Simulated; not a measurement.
# K2Br4Au2Li4Sb2, r2SCAN: a self-consistent calculation at fixed positions

Program: an electronic-structure code (development build), plane waves with its own PAW datasets. The cell is a stack of two films. It was generated, and needn't be a real material.

## Input

Lengths are in Å, energies in eV and positions fractional. Keys for the starting density, mixing and convergence are left out.

```yaml
crystal:
  lattice:
    - [4.851374, 0.008397, -0.000582]
    - [2.418415, -4.205159, -0.002939]
    - [-0.001987, 0.010449, 16.608669]
  atoms:
    - { symbol: K, position: [0.458869, 0.198301, 0.150122] }
    - { symbol: K, position: [0.789559, 0.546944, 0.456081] }
    - { symbol: Br, position: [0.796679, 0.54588, 0.22679] }
    - { symbol: Br, position: [0.120801, 0.868517, 0.530533] }
    - { symbol: Br, position: [0.140627, 0.875222, 0.072067] }
    - { symbol: Br, position: [0.455839, 0.19634, 0.381039] }
    - { symbol: Au, position: [0.949782, 0.783519, 0.739213] }
    - { symbol: Au, position: [0.297207, 0.095156, 0.91435] }
    - { symbol: Li, position: [0.623065, 0.447613, 0.691653] }
    - { symbol: Li, position: [0.961487, 0.780488, 0.875693] }
    - { symbol: Sb, position: [0.308022, 0.102319, 0.779467] }
    - { symbol: Sb, position: [0.61195, 0.444446, 0.961494] }
    - { symbol: Li, position: [0.270611, 0.129095, 0.646484] }
    - { symbol: Li, position: [0.617238, 0.448031, 0.824946] }
kpoints:
  mp_grid: { grid: [4, 4, 1], shift: [0.5, 0.5, 0.5] }
magnetization:
  spin_polarized: false
scf:
  occupations: { method: fermi_dirac }
  lower_state_search: "off"
hamiltonian:
  pseudopotentials: { kind: paw }
  xc: r2scan
basis:
  ecutwfc: 500
```

## Result

- Free energy: -54409.6080 eV per cell, -3886.4006 eV per atom (its zero depends on the PAW datasets)
- Energy extrapolated to zero smearing: -54409.4912 eV per cell
- Valence electrons: 126
- k-points at the start of the run: 8
- Spin: not polarised

Electrons near each atom are the smooth valence density's integral over a sphere (radii in Å: K 1.40, Br 1.40, Au 1.40, Li 1.40, Sb 1.40). The spheres may overlap, only waves up to 11 Å⁻¹ are summed, and the values aren't ionic charges.

| Atom | Electrons |
|---|---|
| K 1 | 7.89 |
| K 2 | 7.89 |
| Br 3 | 6.04 |
| Br 4 | 6.07 |
| Br 5 | 6.06 |
| Br 6 | 6.06 |
| Au 7 | 17.91 |
| Au 8 | 18.14 |
| Li 9 | 2.55 |
| Li 10 | 2.97 |
| Sb 11 | 13.57 |
| Sb 12 | 13.12 |
| Li 13 | 2.90 |
| Li 14 | 3.06 |

Long-wave Fourier components of the smooth valence density, as its integral over the cell times exp(-iG·r), in electrons:

| h k l | d, Å | Re | Im |
|---|---|---|---|
| 0 0 1 | 16.609 | 24.4 | 33.1 |
| 0 0 2 | 8.304 | -5.68 | 19.0 |
| 0 0 3 | 5.536 | -8.68 | -10.2 |
| 1 0 0 | 4.210 | -5.57 | -10.3 |
| 0 1 0 | 4.209 | 10.8 | -5.83 |
| 1 1 0 | 4.197 | -12.9 | -5.55 |
| 0 0 4 | 4.152 | 15.2 | 24.2 |
| 0 1 -1 | 4.082 | 12.8 | -28.5 |
| 1 0 1 | 4.081 | -1.84 | -0.94 |
| 1 0 -1 | 4.080 | -26.8 | -20.4 |
| 0 1 1 | 4.079 | -0.99 | 2.68 |
| 1 1 -1 | 4.070 | 2.66 | -1.82 |
| 1 1 1 | 4.068 | 1.36 | -11.9 |
| 0 1 -2 | 3.756 | -19.6 | -8.02 |

This state isn't known to be the ground state.
